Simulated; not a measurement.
# Ho2O2Cl2, a composed functional: a self-consistent calculation at fixed positions

Program: an electronic-structure code (development build), plane waves with its own PAW datasets. The cell is a known structure type with other elements put in, at an estimated volume. It was generated, and needn't be a real material.

## Input

Lengths are in Å, energies in eV and positions fractional. Keys for the starting density, mixing and convergence are left out.

```yaml
crystal:
  lattice:
    - [3.963444, 0.0, 0.0]
    - [0.0, 3.963444, 0.0]
    - [0.0, 0.0, 6.709799]
  atoms:
    - { symbol: Ho, position: [0.0, 0.5, 0.18] }
    - { symbol: Ho, position: [0.5, 0.0, 0.82] }
    - { symbol: O, position: [0.0, 0.0, 0.0] }
    - { symbol: O, position: [0.5, 0.5, 0.0] }
    - { symbol: Cl, position: [0.0, 0.5, 0.64] }
    - { symbol: Cl, position: [0.5, 0.0, 0.36] }
kpoints:
  mp_grid: { grid: [3, 3, 2], shift: [0, 0, 0] }
magnetization:
  spin_polarized: false
scf:
  occupations: { method: fermi_dirac }
hamiltonian:
  pseudopotentials: { kind: paw }
  xc:
    exchange: pbe
    correlation: pbe
    exx: { coeff: 0.49, omega: 0.243 }
basis:
  ecutwfc: 420
```

## Result

The hybrid ran on the mesh above. Its free energy and density were then corrected to a 5×5×3 mesh, by adding the change that a PBE run showed between the two meshes.

- Free energy: -25940.3936 eV per cell, -4323.3989 eV per atom (its zero depends on the PAW datasets)
- Valence electrons: 68
- Spin: not polarised

Electrons near each atom are the smooth valence density's integral over a sphere (radii in Å: Ho 1.40, O 0.95, Cl 1.28). The spheres may overlap, only waves up to 11 Å⁻¹ are summed, and the values aren't ionic charges.

| Atom | Electrons |
|---|---|
| Ho 1 | 18.63 |
| Ho 2 | 18.63 |
| O 3 | 5.77 |
| O 4 | 5.77 |
| Cl 5 | 6.30 |
| Cl 6 | 6.30 |

Long-wave Fourier components of the smooth valence density, as its integral over the cell times exp(-iG·r), in electrons:

| h k l | d, Å | Re | Im |
|---|---|---|---|
| 0 0 1 | 6.710 | 19.7 | 0.00 |
| 0 1 1 | 3.413 | 0.00 | 19.7 |
| 0 1 -1 | 3.413 | 0.00 | -19.7 |
| 1 0 1 | 3.413 | 0.00 | -19.8 |
| 1 0 -1 | 3.413 | 0.00 | 19.7 |
| 0 0 2 | 3.355 | -9.80 | 0.00 |
| 1 1 0 | 2.803 | -23.1 | 0.00 |
| 1 -1 0 | 2.803 | -23.1 | 0.00 |
| 1 1 1 | 2.586 | 1.63 | 0.00 |
| 1 1 -1 | 2.586 | 1.63 | 0.00 |
| 1 -1 1 | 2.586 | 1.63 | 0.00 |
| 1 -1 -1 | 2.586 | 1.63 | 0.00 |
| 0 1 2 | 2.561 | 0.00 | 23.7 |
| 0 1 -2 | 2.561 | 0.00 | -23.7 |

This state isn't known to be the ground state.
